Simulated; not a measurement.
# O6Tl6F2C2, r2SCAN: a self-consistent calculation at fixed positions

Program: an electronic-structure code (development build), plane waves with its own PAW datasets. The cell is a slab in vacuum. It was generated, and needn't be a real material.

## Input

Lengths are in Å, energies in eV and positions fractional. Keys for the starting density, mixing and convergence are left out.

```yaml
crystal:
  lattice:
    - [7.468995, 0.0, 0.0]
    - [3.359896, 6.683044, 0.0]
    - [0.0, 0.0, 21.46629592]
  atoms:
    - { symbol: O, position: [0.676409, 0.52524, 0.46440255] }
    - { symbol: O, position: [0.32653, 0.547924, 0.60030536] }
    - { symbol: O, position: [0.828086, 0.182691, 0.46484643] }
    - { symbol: O, position: [0.201658, 0.859796, 0.59913224] }
    - { symbol: O, position: [0.024557, 0.317563, 0.4627299] }
    - { symbol: O, position: [0.996191, 0.741308, 0.60215909] }
    - { symbol: Tl, position: [0.258399, 0.926579, 0.46289829] }
    - { symbol: Tl, position: [0.761569, 0.130858, 0.59694032] }
    - { symbol: Tl, position: [0.841185, 0.765309, 0.46289124] }
    - { symbol: Tl, position: [0.173004, 0.286467, 0.60139674] }
    - { symbol: F, position: [0.513047, 0.998076, 0.39596957] }
    - { symbol: F, position: [0.510932, 0.031707, 0.52898927] }
    - { symbol: C, position: [0.844496, 0.348703, 0.46432716] }
    - { symbol: C, position: [0.186301, 0.715153, 0.60095215] }
    - { symbol: Tl, position: [0.420976, 0.359267, 0.46926621] }
    - { symbol: Tl, position: [0.620961, 0.687291, 0.60403043] }
kpoints:
  mp_grid: { grid: [3, 3, 1], shift: [0.0, 0.5, 0.0] }
magnetization:
  spin_polarized: false
scf:
  occupations: { method: fermi_dirac }
  lower_state_search: "off"
hamiltonian:
  pseudopotentials: { kind: paw }
  xc: r2scan
efield:
  axis: 3
  dipole_correction: true
basis:
  ecutwfc: 500
```

## Result

- Free energy: -74283.0271 eV per cell, -4642.6892 eV per atom (its zero depends on the PAW datasets)
- Energy extrapolated to zero smearing: -74283.0267 eV per cell
- Valence electrons: 136
- k-points at the start of the run: 5
- Spin: not polarised

Electrons near each atom are the smooth valence density's integral over a sphere (radii in Å: O 0.95, Tl 1.40, F 0.96, C 1.06). The spheres may overlap, only waves up to 11 Å⁻¹ are summed, and the values aren't ionic charges.

| Atom | Electrons |
|---|---|
| O 1 | 5.83 |
| O 2 | 6.06 |
| O 3 | 5.91 |
| O 4 | 6.21 |
| O 5 | 5.97 |
| O 6 | 5.87 |
| Tl 7 | 11.12 |
| Tl 8 | 11.11 |
| Tl 9 | 11.12 |
| Tl 10 | 11.09 |
| F 11 | 6.64 |
| F 12 | 6.66 |
| C 13 | 5.78 |
| C 14 | 6.76 |
| Tl 15 | 11.13 |
| Tl 16 | 11.10 |

Long-wave Fourier components of the smooth valence density, as its integral over the cell times exp(-iG·r), in electrons:

| h k l | d, Å | Re | Im |
|---|---|---|---|
| 0 0 1 | 21.466 | -120 | 19.2 |
| 0 0 2 | 10.733 | 78.2 | -26.1 |
| 0 0 3 | 7.155 | -28.6 | 15.2 |
| 0 1 0 | 6.683 | 7.74 | 0.43 |
| 1 0 0 | 6.673 | -6.12 | 1.42 |
| 0 1 1 | 6.381 | -11.5 | -3.01 |
| 0 1 -1 | 6.381 | -2.08 | 5.03 |
| 1 0 1 | 6.372 | 9.84 | 2.16 |
| 1 0 -1 | 6.372 | 1.03 | -6.30 |
| 1 1 0 | 6.362 | -4.39 | -0.43 |
| 1 1 1 | 6.100 | 0.07 | 6.34 |
| 1 1 -1 | 6.100 | 7.40 | -4.70 |
| 0 1 2 | 5.673 | 11.7 | 0.75 |
| 0 1 -2 | 5.673 | -3.26 | -9.98 |

This state isn't known to be the ground state.
